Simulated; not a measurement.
# CsZn4As3, a composed functional: a self-consistent calculation at fixed positions

Program: an electronic-structure code (development build), plane waves with its own PAW datasets. The cell is a known structure type with other elements put in, at an estimated volume, with no exact symmetry. It was generated, and needn't be a real material.

## Input

Lengths are in Å, energies in eV and positions fractional. Keys for the starting density, mixing and convergence are left out.

```yaml
crystal:
  lattice:
    - [2.15894012, 3.73957353, -0.02424673]
    - [-2.17013084, 3.74603463, -0.00879824]
    - [-0.03685403, -2.54532337, 11.37768258]
  atoms:
    - { symbol: Cs, position: [0.471668, 0.474381, 0.505771] }
    - { symbol: Zn, position: [0.092847, 0.068652, 0.272124] }
    - { symbol: Zn, position: [0.913984, 0.926082, 0.715851] }
    - { symbol: Zn, position: [0.265124, 0.331633, 0.89515] }
    - { symbol: Zn, position: [0.706883, 0.691191, 0.100668] }
    - { symbol: As, position: [0.239094, 0.236044, 0.680917] }
    - { symbol: As, position: [0.758851, 0.77901, 0.336941] }
    - { symbol: As, position: [0.992104, 0.98115, 0.980198] }
kpoints:
  mp_grid: { grid: [5, 5, 2], shift: [0.5, 0.5, 0.0] }
magnetization:
  spin_polarized: false
scf:
  occupations: { method: cold, width: 0.0599 }
  lower_state_search: "off"
hamiltonian:
  pseudopotentials: { kind: paw }
  xc: { exchange: r2scan, correlation: pbesol }
basis:
  ecutwfc: 500
```

## Result

- Free energy: -33630.0939 eV per cell, -4203.7617 eV per atom (its zero depends on the PAW datasets)
- Energy extrapolated to zero smearing: -33630.0939 eV per cell
- Valence electrons: 102
- k-points at the start of the run: 26
- Spin: not polarised

Electrons near each atom are the smooth valence density's integral over a sphere (radii in Å: Cs 1.40, Zn 1.40, As 1.40). The spheres may overlap, only waves up to 11 Å⁻¹ are summed, and the values aren't ionic charges.

| Atom | Electrons |
|---|---|
| Cs 1 | 6.82 |
| Zn 2 | 11.10 |
| Zn 3 | 11.20 |
| Zn 4 | 11.13 |
| Zn 5 | 10.88 |
| As 6 | 14.32 |
| As 7 | 14.16 |
| As 8 | 14.04 |

Long-wave Fourier components of the smooth valence density, as its integral over the cell times exp(-iG·r), in electrons:

| h k l | d, Å | Re | Im |
|---|---|---|---|
| 0 0 1 | 11.366 | 7.00 | 2.96 |
| 0 0 2 | 5.683 | -9.55 | 3.13 |
| 0 0 3 | 3.789 | 31.9 | 1.68 |
| 0 1 0 | 3.731 | 19.1 | 1.33 |
| 1 1 -1 | 3.724 | 22.3 | -1.52 |
| 1 0 0 | 3.716 | 21.0 | -0.87 |
| 1 0 -1 | 3.664 | -11.9 | -2.70 |
| 0 1 -1 | 3.663 | -17.2 | 1.86 |
| 1 1 0 | 3.649 | -12.3 | 3.90 |
| 1 1 -2 | 3.438 | 21.9 | 2.82 |
| 0 1 1 | 3.437 | 25.3 | 0.51 |
| 1 0 1 | 3.413 | 29.0 | 2.12 |
| 1 0 -2 | 3.296 | -10.7 | -0.38 |
| 0 1 -2 | 3.285 | -11.6 | 1.62 |

This state isn't known to be the ground state.
